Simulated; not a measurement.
# Ba2O6Ti2, PBE +U: a self-consistent calculation at fixed positions

Program: an electronic-structure code (development build), plane waves with its own PAW datasets. The cell matches entry 4124842 of the Crystallography Open Database, at 0.990 times its volume per atom.

## Input

Lengths are in Å, energies in eV and positions fractional. Keys for the starting density, mixing and convergence are left out.

```yaml
crystal:
  lattice:
    - [4.0200721, 0.0, 0.0]
    - [0.0, 4.0200721, 0.0]
    - [0.0, 0.0, 8.0401442]
  atoms:
    - { symbol: Ba, position: [0.0, 0.0, 0.0] }
    - { symbol: Ba, position: [0.0, 0.0, 0.5] }
    - { symbol: O, position: [0.5, 0.5, 0.0] }
    - { symbol: O, position: [0.5, 0.5, 0.5] }
    - { symbol: O, position: [0.0, 0.5, 0.25] }
    - { symbol: O, position: [0.0, 0.5, 0.75] }
    - { symbol: O, position: [0.5, 0.0, 0.25] }
    - { symbol: O, position: [0.5, 0.0, 0.75] }
    - { symbol: Ti, position: [0.5, 0.5, 0.25] }
    - { symbol: Ti, position: [0.5, 0.5, 0.75] }
kpoints:
  mp_grid: { grid: [5, 5, 3], shift: [0.0, 0.0, 0.0] }
magnetization:
  spin_polarized: true
scf:
  occupations: { method: fermi_dirac }
hamiltonian:
  pseudopotentials: { kind: paw }
  xc: pbe
  hubbard:
    projectors: all-electron-ortho-atomic
    sites: [{ species: Ti, l: d, u_eff: 1.35 }]
basis:
  ecutwfc: 420
```

## Result

- Free energy: -20316.7443 eV per cell, -2031.6744 eV per atom (its zero depends on the PAW datasets)
- Energy extrapolated to zero smearing: -20316.7443 eV per cell
- Valence electrons: 80
- k-points at the start of the run: 12
- Spin: collinear, with every site's spin moment under 0.01 μB

Electrons near each atom are the smooth valence density's integral over a sphere (radii in Å: Ba 1.40, O 0.95, Ti 1.40). The spheres may overlap, only waves up to 11 Å⁻¹ are summed, and the values aren't ionic charges.

| Atom | Electrons |
|---|---|
| Ba 1 | 7.45 |
| Ba 2 | 7.45 |
| O 3 | 5.70 |
| O 4 | 5.70 |
| O 5 | 5.70 |
| O 6 | 5.70 |
| O 7 | 5.70 |
| O 8 | 5.70 |
| Ti 9 | 11.58 |
| Ti 10 | 11.58 |

Long-wave Fourier components of the smooth valence density, as its integral over the cell times exp(-iG·r), in electrons:

| h k l | d, Å | Re | Im |
|---|---|---|---|
| 0 0 2 | 4.020 | -17.0 | 0.00 |
| 0 1 0 | 4.020 | -17.0 | 0.00 |
| 1 0 0 | 4.020 | -17.0 | 0.00 |
| 0 1 2 | 2.843 | 11.1 | 0.00 |
| 0 1 -2 | 2.843 | 11.1 | 0.00 |
| 1 0 2 | 2.843 | 11.1 | 0.00 |
| 1 0 -2 | 2.843 | 11.1 | 0.00 |
| 1 1 0 | 2.843 | 11.1 | 0.00 |
| 1 -1 0 | 2.843 | 11.1 | 0.00 |
| 1 1 2 | 2.321 | 14.2 | 0.00 |
| 1 1 -2 | 2.321 | 14.2 | 0.00 |
| 1 -1 2 | 2.321 | 14.2 | 0.00 |
| 1 -1 -2 | 2.321 | 14.2 | 0.00 |
| 0 0 4 | 2.010 | 29.8 | 0.00 |

This state isn't known to be the ground state.
